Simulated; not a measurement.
# P2, a composed functional: a self-consistent calculation at fixed positions

Program: an electronic-structure code (development build), plane waves with its own PAW datasets. The system is an isolated atom, molecule or cluster in a periodic box.

## Input

Lengths are in Å, energies in eV and positions fractional. Keys for the starting density, mixing and convergence are left out.

```yaml
crystal:
  lattice:
    - [10.125934, 0.0, 0.0]
    - [0.0, 10.125934, 0.0]
    - [0.0, 0.0, 10.125934]
  atoms:
    - { symbol: P, position: [0.5, 0.5, 0.394768408], spin: 1.0 }
    - { symbol: P, position: [0.5, 0.5, 0.605231592], spin: 1.0 }
kpoints:
  mp_grid: { grid: [1, 1, 1], shift: [0.0, 0.0, 0.0] }
magnetization:
  spin_polarized: true
scf:
  occupations: { method: gaussian, width: 0.075 }
hamiltonian:
  pseudopotentials: { kind: paw }
  xc:
    exchange: { pbe: { weight: 1.0, kappa: 0.592, mu: 0.2756 } }
    correlation: lda
basis:
  ecutwfc: 420
```

## Result

- Free energy: -1554.2354 eV per cell, -777.1177 eV per atom (its zero depends on the PAW datasets)
- Energy extrapolated to zero smearing: -1554.2354 eV per cell
- Valence electrons: 10
- k-points at the start of the run: 1
- Spin: collinear, with every site's spin moment under 0.01 μB

Electrons near each atom are the smooth valence density's integral over a sphere (radii in Å: P 1.39). The spheres may overlap, only waves up to 11 Å⁻¹ are summed, and the values aren't ionic charges.

| Atom | Electrons |
|---|---|
| P 1 | 4.14 |
| P 2 | 4.14 |

Long-wave Fourier components of the smooth valence density, as its integral over the cell times exp(-iG·r), in electrons:

| h k l | d, Å | Re | Im |
|---|---|---|---|
| 0 0 1 | 10.126 | -7.21 | 0.00 |
| 0 1 0 | 10.126 | -9.06 | 0.00 |
| 1 0 0 | 10.126 | -9.06 | 0.00 |
| 0 1 1 | 7.160 | 6.54 | 0.00 |
| 0 1 -1 | 7.160 | 6.54 | 0.00 |
| 1 0 1 | 7.160 | 6.54 | 0.00 |
| 1 0 -1 | 7.160 | 6.54 | 0.00 |
| 1 1 0 | 7.160 | 8.23 | 0.00 |
| 1 -1 0 | 7.160 | 8.23 | 0.00 |
| 1 1 1 | 5.846 | -5.95 | 0.00 |
| 1 1 -1 | 5.846 | -5.95 | 0.00 |
| 1 -1 1 | 5.846 | -5.95 | 0.00 |
| 1 -1 -1 | 5.846 | -5.95 | 0.00 |
| 0 0 2 | 5.063 | 1.87 | 0.00 |

This state isn't known to be the ground state.
